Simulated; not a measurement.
# VP, PBE +U with spin-orbit coupling: a self-consistent calculation at fixed positions

Program: an electronic-structure code (development build), plane waves with its own PAW datasets. The cell is a known structure type with other elements put in, at an estimated volume, with no exact symmetry. It was generated, and needn't be a real material.

## Input

Lengths are in Å, energies in eV and positions fractional. Keys for the starting density, mixing and convergence are left out.

```yaml
crystal:
  lattice:
    - [0.0, 2.56641087, 2.56641087]
    - [2.56641087, 0.0, 2.56641087]
    - [2.56641087, 2.56641087, 0.0]
  atoms:
    - { symbol: V, position: [0.006681365, 0.977820225, 0.021005984] }
    - { symbol: P, position: [0.496628196, 0.515798912, 0.485677269] }
kpoints:
  mp_grid: { grid: [6, 6, 6], shift: [0.0, 0.0, 0.0] }
magnetization:
  noncollinear: true
  spin_orbit: true
scf:
  occupations: { method: fermi_dirac, width: 0.0356 }
hamiltonian:
  pseudopotentials: { kind: paw_fr }
  xc: pbe
  hubbard:
    projectors: all-electron-ortho-atomic
    sites: [{ species: V, l: d, u_eff: 2.28 }]
basis:
  ecutwfc: 420
```

## Result

- Free energy: -3666.0851 eV per cell, -1833.0425 eV per atom (its zero depends on the PAW datasets)
- Energy extrapolated to zero smearing: -3666.0824 eV per cell
- Valence electrons: 18
- k-points at the start of the run: 112
- Spin: spinor wavefunctions, with every site's spin moment under 0.01 μB

Electrons near each atom are the smooth valence density's integral over a sphere (radii in Å: V 1.40, P 1.39). The spheres may overlap, only waves up to 11 Å⁻¹ are summed, and the values aren't ionic charges.

| Atom | Electrons |
|---|---|
| V 1 | 11.99 |
| P 2 | 4.67 |

Eigenvalues of the Hubbard occupation matrices (spin and orbital together):

- V 1 3d: 0.17 0.17 0.17 0.17 0.36 0.36 0.36 0.36 0.85 0.85

Long-wave Fourier components of the smooth valence density, as the integral over the cell of the density times exp(-iG·r), in electrons:

| h k l | d, Å | Re | Im |
|---|---|---|---|
| 0 0 1 | 2.963 | 6.39 | -1.28 |
| 0 1 0 | 2.963 | 6.38 | 1.36 |
| 1 0 0 | 2.963 | 6.44 | -0.39 |
| 1 1 1 | 2.963 | 6.45 | -0.31 |
| 0 1 1 | 2.566 | 8.46 | 0.04 |
| 1 0 1 | 2.566 | 8.34 | -1.15 |
| 1 1 0 | 2.566 | 8.41 | 0.63 |
| 0 1 -1 | 1.815 | 4.95 | 1.33 |
| 1 0 -1 | 1.815 | 5.13 | 0.45 |
| 1 1 2 | 1.815 | 5.07 | -0.82 |
| 1 2 1 | 1.815 | 5.12 | 0.52 |
| 1 -1 0 | 1.815 | 5.06 | -0.90 |
| 2 1 1 | 1.815 | 5.12 | -0.38 |
| 0 1 2 | 1.548 | 4.14 | -0.52 |

A later search on this cell and these settings reached a lower state, so the state above isn't the ground state.
